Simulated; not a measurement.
# WC, r2SCAN: a self-consistent calculation at fixed positions

Program: an electronic-structure code (development build), plane waves with its own PAW datasets. The cell is disordered. It was generated, and needn't be a real material.

## Input

Lengths are in Å, energies in eV and positions fractional. Keys for the starting density, mixing and convergence are left out.

```yaml
crystal:
  lattice:
    - [2.572747, -0.006029, 0.255767]
    - [-0.142504, 2.789848, -0.415465]
    - [0.13637, -0.069616, 2.9291]
  atoms:
    - { symbol: W, position: [0.331148, 0.518117, 0.741941] }
    - { symbol: C, position: [0.807045, 0.03585, 0.117058] }
kpoints:
  mp_grid: { grid: [7, 6, 6], shift: [0.0, 0.0, 0.0] }
magnetization:
  spin_polarized: false
scf:
  occupations: { method: tetrahedron }
  lower_state_search: "off"
hamiltonian:
  pseudopotentials: { kind: paw }
  xc: r2scan
basis:
  ecutwfc: 500
```

## Result

- Free energy: -10646.9660 eV per cell, -5323.4830 eV per atom (its zero depends on the PAW datasets)
- Valence electrons: 18
- k-points at the start of the run: 128
- Spin: not polarised

Electrons near each atom are the smooth valence density's integral over a sphere (radii in Å: W 1.40, C 1.06). The spheres may overlap, only waves up to 11 Å⁻¹ are summed, and the values aren't ionic charges.

| Atom | Electrons |
|---|---|
| W 1 | 13.02 |
| C 2 | 4.02 |

Long-wave Fourier components of the smooth valence density, as its integral over the cell times exp(-iG·r), in electrons:

| h k l | d, Å | Re | Im |
|---|---|---|---|
| 0 0 1 | 2.862 | 1.42 | 5.48 |
| 0 1 0 | 2.779 | -4.54 | 0.27 |
| 1 0 0 | 2.556 | -2.22 | -3.35 |
| 0 1 -1 | 2.182 | 2.07 | 5.38 |
| 1 0 1 | 2.050 | 4.83 | -1.23 |
| 1 -1 0 | 1.923 | 1.51 | 4.36 |
| 0 1 1 | 1.847 | 0.38 | -4.03 |
| 1 1 0 | 1.842 | 2.40 | 3.40 |
| 1 0 -1 | 1.789 | -2.84 | 2.42 |
| 1 -1 1 | 1.785 | -2.15 | 1.61 |
| 1 1 -1 | 1.557 | 1.46 | -0.80 |
| 1 1 1 | 1.541 | -1.22 | 1.13 |
| 1 -1 -1 | 1.457 | 1.29 | -0.42 |
| 0 0 2 | 1.431 | -1.55 | -0.47 |

This state isn't known to be the ground state.
